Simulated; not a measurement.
# F6ZrFe, PBE with spin-orbit coupling: a self-consistent calculation at fixed positions

Program: an electronic-structure code (development build), plane waves with its own PAW datasets. The cell is a known structure type with other elements put in, then strained and with its atoms displaced. It was generated, and needn't be a real material. It carries a charge of +1 e.

## Input

Lengths are in Å, energies in eV and positions fractional. Keys for the starting density, mixing and convergence are left out.

```yaml
crystal:
  lattice:
    - [-0.077838, 4.14089, 4.106636]
    - [4.04767, -0.016665, 4.045463]
    - [3.944251, 3.976298, 0.086755]
  atoms:
    - { symbol: F, position: [0.223479, 0.752809, 0.256395] }
    - { symbol: F, position: [0.221992, 0.762351, 0.756538] }
    - { symbol: F, position: [0.748199, 0.263342, 0.730325] }
    - { symbol: F, position: [0.771767, 0.254091, 0.241133] }
    - { symbol: F, position: [0.239982, 0.258577, 0.738768] }
    - { symbol: F, position: [0.743346, 0.757693, 0.265623] }
    - { symbol: Zr, position: [0.001589, 0.975996, 0.023627] }
    - { symbol: Fe, position: [0.496116, 0.504584, 0.503649], spin: 4, spin_axis: [-0.62769, 0.24626, 0.73849] }
kpoints:
  mp_grid: { grid: [4, 4, 4], shift: [0.0, 0.0, 0.5] }
magnetization:
  noncollinear: true
  spin_orbit: true
scf:
  occupations: { method: fermi_dirac, width: 0.0406 }
hamiltonian:
  pseudopotentials: { kind: paw_fr }
  xc: pbe
total_charge: 1
basis:
  ecutwfc: 420
```

## Result

- Free energy: -13526.5554 eV per cell, -1690.8194 eV per atom (its zero depends on the PAW datasets)
- Energy extrapolated to zero smearing: -13526.5554 eV per cell
- Valence electrons: 69
- k-points at the start of the run: 64
- Spin: spinor wavefunctions
- Total spin moment of the cell: about (-3.1, 1.2, 3.7) μB

Electrons near each atom are the smooth valence density's integral over a sphere (radii in Å: F 0.96, Zr 1.40, Fe 1.40). The spheres may overlap, only waves up to 11 Å⁻¹ are summed, and the values aren't ionic charges. The spin moments are the program's own, under a smooth weight round each atom that overlaps its neighbours', so an atom can show some of a neighbour's spin and they needn't add up to the total.

| Atom | Electrons | Spin moment (x, y, z), μB |
|---|---|---|
| F 1 | 6.78 | -0.09, 0.04, 0.11 |
| F 2 | 6.74 | -0.12, 0.05, 0.14 |
| F 3 | 6.67 | -0.22, 0.09, 0.26 |
| F 4 | 6.71 | -0.13, 0.05, 0.15 |
| F 5 | 6.69 | -0.16, 0.06, 0.19 |
| F 6 | 6.75 | -0.14, 0.05, 0.16 |
| Zr 7 | 10.61 | -0.03, 0.01, 0.04 |
| Fe 8 | 15.08 | -2.58, 1.01, 3.03 |

Long-wave Fourier components of the smooth valence density, as the integral over the cell of the density times exp(-iG·r), in electrons:

| h k l | d, Å | Re | Im |
|---|---|---|---|
| 1 0 0 | 4.786 | -1.74 | -0.24 |
| 0 1 0 | 4.691 | -5.13 | 1.51 |
| 1 1 1 | 4.666 | -4.41 | 0.33 |
| 0 0 1 | 4.534 | -6.52 | -0.86 |
| 1 0 1 | 4.062 | 32.2 | -2.02 |
| 0 1 1 | 4.032 | 32.1 | -0.98 |
| 1 1 0 | 4.031 | 31.9 | 1.06 |
| 1 -1 0 | 2.928 | 5.89 | -1.54 |
| 2 1 1 | 2.915 | 5.67 | -2.45 |
| 1 2 1 | 2.861 | 5.58 | 2.01 |
| 1 0 -1 | 2.840 | 5.60 | 0.95 |
| 0 1 -1 | 2.810 | 5.41 | 2.35 |
| 1 1 2 | 2.799 | 5.35 | -2.79 |
| 2 0 1 | 2.501 | -2.44 | -0.97 |

This state isn't known to be the ground state.
